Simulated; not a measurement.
# Au4Ca6, r2SCAN0: a self-consistent calculation at fixed positions

Program: an electronic-structure code (development build), plane waves with its own PAW datasets. The cell is a known structure type with other elements put in, at an estimated volume. It was generated, and needn't be a real material.

## Input

Lengths are in Å, energies in eV and positions fractional. Keys for the starting density, mixing and convergence are left out.

```yaml
crystal:
  lattice:
    - [8.088072, 0.0, 0.0]
    - [0.0, 8.088072, 0.0]
    - [0.0, 0.0, 3.921094]
  atoms:
    - { symbol: Au, position: [0.63399, 0.13399, 0.0] }
    - { symbol: Au, position: [0.86601, 0.63399, 0.0] }
    - { symbol: Au, position: [0.36601, 0.86601, 0.0] }
    - { symbol: Au, position: [0.13399, 0.36601, 0.0] }
    - { symbol: Ca, position: [0.0, 0.0, 0.0] }
    - { symbol: Ca, position: [0.5, 0.5, 0.0] }
    - { symbol: Ca, position: [0.16226, 0.66226, 0.5] }
    - { symbol: Ca, position: [0.33774, 0.16226, 0.5] }
    - { symbol: Ca, position: [0.83774, 0.33774, 0.5] }
    - { symbol: Ca, position: [0.66226, 0.83774, 0.5] }
kpoints:
  mp_grid: { grid: [1, 1, 3], shift: [0, 0, 0] }
magnetization:
  spin_polarized: false
scf:
  occupations: { method: fermi_dirac }
hamiltonian:
  pseudopotentials: { kind: paw }
  xc: r2scan0
basis:
  ecutwfc: 500
```

## Result

The hybrid ran on the mesh above. Its free energy and density were then corrected to a 3×3×5 mesh, by adding the change that an r2SCAN run showed between the two meshes.

- Free energy: -63577.7935 eV per cell, -6357.7793 eV per atom (its zero depends on the PAW datasets)
- Valence electrons: 136
- k-points at the start of the run: 2
- Spin: not polarised

Electrons near each atom are the smooth valence density's integral over a sphere (radii in Å: Au 1.40, Ca 1.40). The spheres may overlap, only waves up to 11 Å⁻¹ are summed, and the values aren't ionic charges.

| Atom | Electrons |
|---|---|
| Au 1 | 17.92 |
| Au 2 | 17.92 |
| Au 3 | 17.92 |
| Au 4 | 17.92 |
| Ca 5 | 8.41 |
| Ca 6 | 8.41 |
| Ca 7 | 8.41 |
| Ca 8 | 8.41 |
| Ca 9 | 8.41 |
| Ca 10 | 8.41 |

Long-wave Fourier components of the smooth valence density, as its integral over the cell times exp(-iG·r), in electrons:

| h k l | d, Å | Re | Im |
|---|---|---|---|
| 1 1 0 | 5.719 | -22.1 | 0.00 |
| 1 -1 0 | 5.719 | -22.1 | 0.00 |
| 0 2 0 | 4.044 | -5.43 | 0.00 |
| 2 0 0 | 4.044 | -5.43 | 0.00 |
| 0 0 1 | 3.921 | 43.6 | 0.00 |
| 1 2 0 | 3.617 | 20.8 | 0.00 |
| 1 -2 0 | 3.617 | -20.8 | 0.00 |
| 2 1 0 | 3.617 | -20.8 | 0.00 |
| 2 -1 0 | 3.617 | 20.8 | 0.00 |
| 1 1 1 | 3.234 | -3.94 | 0.00 |
| 1 1 -1 | 3.234 | -3.94 | 0.00 |
| 1 -1 1 | 3.234 | -3.94 | 0.00 |
| 1 -1 -1 | 3.234 | -3.94 | 0.00 |
| 2 2 0 | 2.860 | 15.6 | 0.00 |

This state isn't known to be the ground state.
